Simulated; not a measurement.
# Bi4O8I2Sm2Mn, PBE: a self-consistent calculation at fixed positions

Program: an electronic-structure code (development build), plane waves with its own PAW datasets. The cell is a crystal's, with a point defect. It was generated, and needn't be a real material.

## Input

Lengths are in Å, energies in eV and positions fractional. Keys for the starting density, mixing and convergence are left out.

```yaml
crystal:
  lattice:
    - [8.025961, 0.000816, 0.023774]
    - [0.000408, 3.955996, -0.021993]
    - [4.041944, -0.05318, 9.758966]
  atoms:
    - { symbol: Bi, position: [0.413655, 0.459006, 0.733068] }
    - { symbol: Bi, position: [0.862586, 0.489808, 0.753151] }
    - { symbol: Bi, position: [0.110869, 0.489356, 0.262376] }
    - { symbol: Bi, position: [0.632856, 0.498873, 0.251032] }
    - { symbol: O, position: [0.312301, 0.020676, 0.861874] }
    - { symbol: O, position: [0.830003, 0.03881, 0.84663] }
    - { symbol: O, position: [0.077026, 0.532396, 0.841475] }
    - { symbol: O, position: [0.580641, 0.499457, 0.838809] }
    - { symbol: O, position: [0.176478, 0.023182, 0.149695] }
    - { symbol: O, position: [0.680817, 0.000465, 0.148434] }
    - { symbol: O, position: [0.437976, 0.542061, 0.145893] }
    - { symbol: O, position: [0.96383, 0.52509, 0.142334] }
    - { symbol: I, position: [0.215805, 0.961965, 0.507159] }
    - { symbol: I, position: [0.7502, 0.008634, 0.500315] }
    - { symbol: Sm, position: [0.020274, 0.98423, 0.991058] }
    - { symbol: Sm, position: [0.54433, 0.017149, 0.983432] }
    - { symbol: Mn, position: [0.431964, 0.461049, 0.489452] }
kpoints:
  mp_grid: { grid: [3, 5, 2], shift: [0.5, 0.5, 0.5] }
magnetization:
  spin_polarized: false
scf:
  occupations: { method: fermi_dirac }
  lower_state_search: "off"
hamiltonian:
  pseudopotentials: { kind: paw }
  xc: pbe
basis:
  ecutwfc: 420
```

## Result

- Free energy: -89533.0381 eV per cell, -5266.6493 eV per atom (its zero depends on the PAW datasets)
- Energy extrapolated to zero smearing: -89532.2334 eV per cell
- Valence electrons: 189
- k-points at the start of the run: 15
- Spin: not polarised

Electrons near each atom are the smooth valence density's integral over a sphere (radii in Å: Bi 1.40, O 0.95, I 1.40, Sm 1.40, Mn 1.40). The spheres may overlap, only waves up to 11 Å⁻¹ are summed, and the values aren't ionic charges.

| Atom | Electrons |
|---|---|
| Bi 1 | 12.89 |
| Bi 2 | 12.98 |
| Bi 3 | 12.83 |
| Bi 4 | 12.88 |
| O 5 | 5.65 |
| O 6 | 5.77 |
| O 7 | 5.62 |
| O 8 | 5.78 |
| O 9 | 5.63 |
| O 10 | 5.66 |
| O 11 | 5.59 |
| O 12 | 5.69 |
| I 13 | 15.16 |
| I 14 | 15.09 |
| Sm 15 | 13.71 |
| Sm 16 | 13.73 |
| Mn 17 | 14.69 |

Long-wave Fourier components of the smooth valence density, as its integral over the cell times exp(-iG·r), in electrons:

| h k l | d, Å | Re | Im |
|---|---|---|---|
| 0 0 1 | 9.746 | 8.42 | 2.56 |
| 1 0 1 | 7.437 | 8.39 | 4.87 |
| 1 0 0 | 7.406 | -9.40 | -0.01 |
| 1 0 2 | 5.065 | -9.27 | -7.08 |
| 1 0 -1 | 5.035 | 13.0 | 9.71 |
| 0 0 2 | 4.873 | 5.99 | 3.52 |
| 2 0 1 | 4.013 | -2.49 | -12.2 |
| 0 1 0 | 3.956 | -5.13 | -4.11 |
| 2 0 2 | 3.719 | 0.44 | 0.82 |
| 2 0 0 | 3.703 | 8.78 | -7.84 |
| 0 1 -1 | 3.680 | 7.15 | -1.19 |
| 0 1 1 | 3.651 | 14.5 | 3.47 |
| 1 0 3 | 3.515 | 8.56 | 5.47 |
| 1 0 -2 | 3.499 | -5.47 | -7.23 |

This state isn't known to be the ground state.
